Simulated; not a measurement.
# Pd2Si2Th, a composed functional: a self-consistent calculation at fixed positions

Program: an electronic-structure code (development build), plane waves with its own PAW datasets. The cell is strained, with displaced atoms. It was generated, and needn't be a real material.

## Input

Lengths are in Å, energies in eV and positions fractional. Keys for the starting density, mixing and convergence are left out.

```yaml
crystal:
  lattice:
    - [0.015075, 4.131583, 0.038897]
    - [4.369157, 0.015075, -0.025473]
    - [2.222292, 2.02725, -4.971226]
  atoms:
    - { symbol: Pd, position: [0.803788, 0.231317, 0.496598], spin: 1.0 }
    - { symbol: Pd, position: [0.216265, 0.763898, 0.502977], spin: 1.0 }
    - { symbol: Si, position: [0.376599, 0.35901, 0.267245] }
    - { symbol: Si, position: [0.637664, 0.609473, 0.753545] }
    - { symbol: Th, position: [0.985843, 0.020888, 0.968191] }
kpoints:
  mp_grid: { grid: [3, 3, 2], shift: [0, 0, 0] }
magnetization:
  spin_polarized: true
scf:
  occupations: { method: fermi_dirac }
hamiltonian:
  pseudopotentials: { kind: paw }
  xc: { exchange: pbe, correlation: pbe, exx: { coeff: 0.058 } }
basis:
  ecutwfc: 420
```

## Result

The hybrid ran on the mesh above. Its free energy and density were then corrected to a 5×5×4 mesh, by adding the change that a PBE run showed between the two meshes.

- Free energy: -28455.7998 eV per cell, -5691.1600 eV per atom (its zero depends on the PAW datasets)
- Valence electrons: 56
- k-points at the start of the run: 10
- Spin: collinear, with every site's spin moment under 0.01 μB

Electrons near each atom are the smooth valence density's integral over a sphere (radii in Å: Pd 1.40, Si 1.40, Th 1.40). The spheres may overlap, only waves up to 11 Å⁻¹ are summed, and the values aren't ionic charges.

| Atom | Electrons |
|---|---|
| Pd 1 | 17.72 |
| Pd 2 | 17.68 |
| Si 3 | 3.76 |
| Si 4 | 3.70 |
| Th 5 | 8.50 |

Long-wave Fourier components of the smooth valence density, as its integral over the cell times exp(-iG·r), in electrons:

| h k l | d, Å | Re | Im |
|---|---|---|---|
| 0 0 1 | 4.977 | -23.1 | 1.51 |
| 0 1 1 | 4.018 | -0.07 | 0.25 |
| 0 1 0 | 3.983 | 6.04 | -1.04 |
| 1 0 0 | 3.841 | 10.6 | 0.18 |
| 1 0 1 | 3.790 | -4.03 | 2.35 |
| 1 1 1 | 3.013 | -17.2 | 1.67 |
| 1 -1 0 | 2.991 | -15.9 | 2.19 |
| 0 1 2 | 2.658 | 6.78 | 0.76 |
| 0 1 -1 | 2.627 | 1.85 | -0.76 |
| 1 0 -1 | 2.611 | -2.33 | 0.10 |
| 1 -1 -1 | 2.588 | 21.3 | -1.44 |
| 1 1 0 | 2.583 | 22.6 | -1.10 |
| 1 1 2 | 2.571 | 22.4 | -0.02 |
| 1 0 2 | 2.563 | 7.77 | 0.75 |

This state isn't known to be the ground state.
